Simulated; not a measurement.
# Dy4Pb2Pd4, r2SCAN: a self-consistent calculation at fixed positions

Program: an electronic-structure code (development build), plane waves with its own PAW datasets. The cell is strained, with displaced atoms. It was generated, and needn't be a real material.

## Input

Lengths are in Å, energies in eV and positions fractional. Keys for the starting density, mixing and convergence are left out.

```yaml
crystal:
  lattice:
    - [7.771512, -0.242773, -0.102236]
    - [-0.242773, 7.90623, -0.090109]
    - [-0.048241, -0.042519, 3.688095]
  atoms:
    - { symbol: Dy, position: [0.175186, 0.66242, 0.452901] }
    - { symbol: Dy, position: [0.337804, 0.178191, 0.512657] }
    - { symbol: Dy, position: [0.814774, 0.341841, 0.541765] }
    - { symbol: Dy, position: [0.650855, 0.818138, 0.476713] }
    - { symbol: Pb, position: [0.005105, 0.0022, 0.007071] }
    - { symbol: Pb, position: [0.507477, 0.523899, 0.976828] }
    - { symbol: Pd, position: [0.363308, 0.886813, 0.955704] }
    - { symbol: Pd, position: [0.122211, 0.371129, 0.014929] }
    - { symbol: Pd, position: [0.618554, 0.113985, 0.982761] }
    - { symbol: Pd, position: [0.864101, 0.617259, 0.957277] }
kpoints:
  mp_grid: { grid: [3, 3, 5], shift: [0.0, 0.5, 0.0] }
magnetization:
  spin_polarized: false
scf:
  occupations: { method: fermi_dirac }
  lower_state_search: standard
hamiltonian:
  pseudopotentials: { kind: paw }
  xc: r2scan
basis:
  ecutwfc: 500
```

## Result

- Free energy: -94246.3940 eV per cell, -9424.6394 eV per atom (its zero depends on the PAW datasets)
- Energy extrapolated to zero smearing: -94245.7693 eV per cell
- Valence electrons: 180
- k-points at the start of the run: 23
- Spin: not polarised

Electrons near each atom are the smooth valence density's integral over a sphere (radii in Å: Dy 1.40, Pb 1.40, Pd 1.40). The spheres may overlap, only waves up to 11 Å⁻¹ are summed, and the values aren't ionic charges.

| Atom | Electrons |
|---|---|
| Dy 1 | 17.88 |
| Dy 2 | 17.88 |
| Dy 3 | 17.91 |
| Dy 4 | 17.89 |
| Pb 5 | 12.06 |
| Pb 6 | 12.18 |
| Pd 7 | 17.46 |
| Pd 8 | 17.38 |
| Pd 9 | 17.43 |
| Pd 10 | 17.44 |

Long-wave Fourier components of the smooth valence density, as its integral over the cell times exp(-iG·r), in electrons:

| h k l | d, Å | Re | Im |
|---|---|---|---|
| 0 1 0 | 7.893 | -2.51 | 1.21 |
| 1 0 0 | 7.758 | -4.96 | -0.39 |
| 1 -1 0 | 5.714 | -24.4 | -1.99 |
| 1 1 0 | 5.368 | -25.7 | -6.55 |
| 0 2 0 | 3.946 | -8.39 | -3.17 |
| 2 0 0 | 3.879 | -13.7 | -3.73 |
| 0 0 1 | 3.686 | 14.8 | 7.00 |
| 1 -2 0 | 3.610 | 6.27 | -1.66 |
| 2 -1 0 | 3.571 | -0.98 | -0.39 |
| 1 2 0 | 3.432 | -0.26 | 4.87 |
| 2 1 0 | 3.398 | 11.6 | 0.25 |
| 0 1 -1 | 3.371 | -0.81 | -0.49 |
| 1 0 -1 | 3.365 | 9.86 | 3.38 |
| 0 1 1 | 3.309 | 7.97 | -0.04 |

This state isn't known to be the ground state.
